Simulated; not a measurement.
# ZnAsPt2, PBE: a self-consistent calculation at fixed positions

Program: an electronic-structure code (development build), plane waves with its own PAW datasets. The cell is a known structure type with other elements put in, at an estimated volume. It was generated, and needn't be a real material.

## Input

Lengths are in Å, energies in eV and positions fractional. Keys for the starting density, mixing and convergence are left out.

```yaml
crystal:
  lattice:
    - [3.480095, 0.0, 0.0]
    - [-1.740047, 3.013851, 0.0]
    - [-1.740047, 1.004614, 6.037498]
  atoms:
    - { symbol: Zn, position: [0.5, 0.5, 0.5] }
    - { symbol: As, position: [0.0, 0.0, 0.0] }
    - { symbol: Pt, position: [0.26, 0.74, 0.78] }
    - { symbol: Pt, position: [0.74, 0.26, 0.22] }
kpoints:
  mp_grid: { grid: [6, 6, 3], shift: [0.5, 0.5, 0.5] }
magnetization:
  spin_polarized: false
scf:
  occupations: { method: fermi_dirac }
  lower_state_search: "off"
hamiltonian:
  pseudopotentials: { kind: paw }
  xc: pbe
basis:
  ecutwfc: 420
```

## Result

- Free energy: -33221.0574 eV per cell, -8305.2644 eV per atom (its zero depends on the PAW datasets)
- Energy extrapolated to zero smearing: -33221.0288 eV per cell
- Valence electrons: 63
- k-points at the start of the run: 33
- Spin: not polarised

Electrons near each atom are the smooth valence density's integral over a sphere (radii in Å: Zn 1.40, As 1.40, Pt 1.40). The spheres may overlap, only waves up to 11 Å⁻¹ are summed, and the values aren't ionic charges.

| Atom | Electrons |
|---|---|
| Zn 1 | 11.37 |
| As 2 | 14.82 |
| Pt 3 | 17.28 |
| Pt 4 | 17.28 |

Long-wave Fourier components of the smooth valence density, as its integral over the cell times exp(-iG·r), in electrons:

| h k l | d, Å | Re | Im |
|---|---|---|---|
| 0 0 1 | 6.037 | 8.40 | 0.00 |
| 0 0 2 | 3.019 | -1.83 | 0.00 |
| 0 1 0 | 2.973 | 0.23 | 0.00 |
| 1 0 0 | 2.973 | 0.23 | 0.00 |
| 1 -1 -1 | 2.973 | 0.23 | 0.00 |
| 0 1 1 | 2.860 | -2.73 | 0.00 |
| 1 0 -1 | 2.860 | -2.73 | 0.00 |
| 1 -1 0 | 2.860 | -2.74 | 0.00 |
| 0 1 -1 | 2.509 | 33.6 | 0.00 |
| 1 0 1 | 2.509 | 33.6 | 0.00 |
| 1 -1 -2 | 2.509 | 33.6 | 0.00 |
| 0 1 2 | 2.317 | -3.97 | 0.00 |
| 1 -1 1 | 2.317 | -3.96 | 0.00 |
| 1 0 -2 | 2.317 | -3.97 | 0.00 |

This state isn't known to be the ground state.
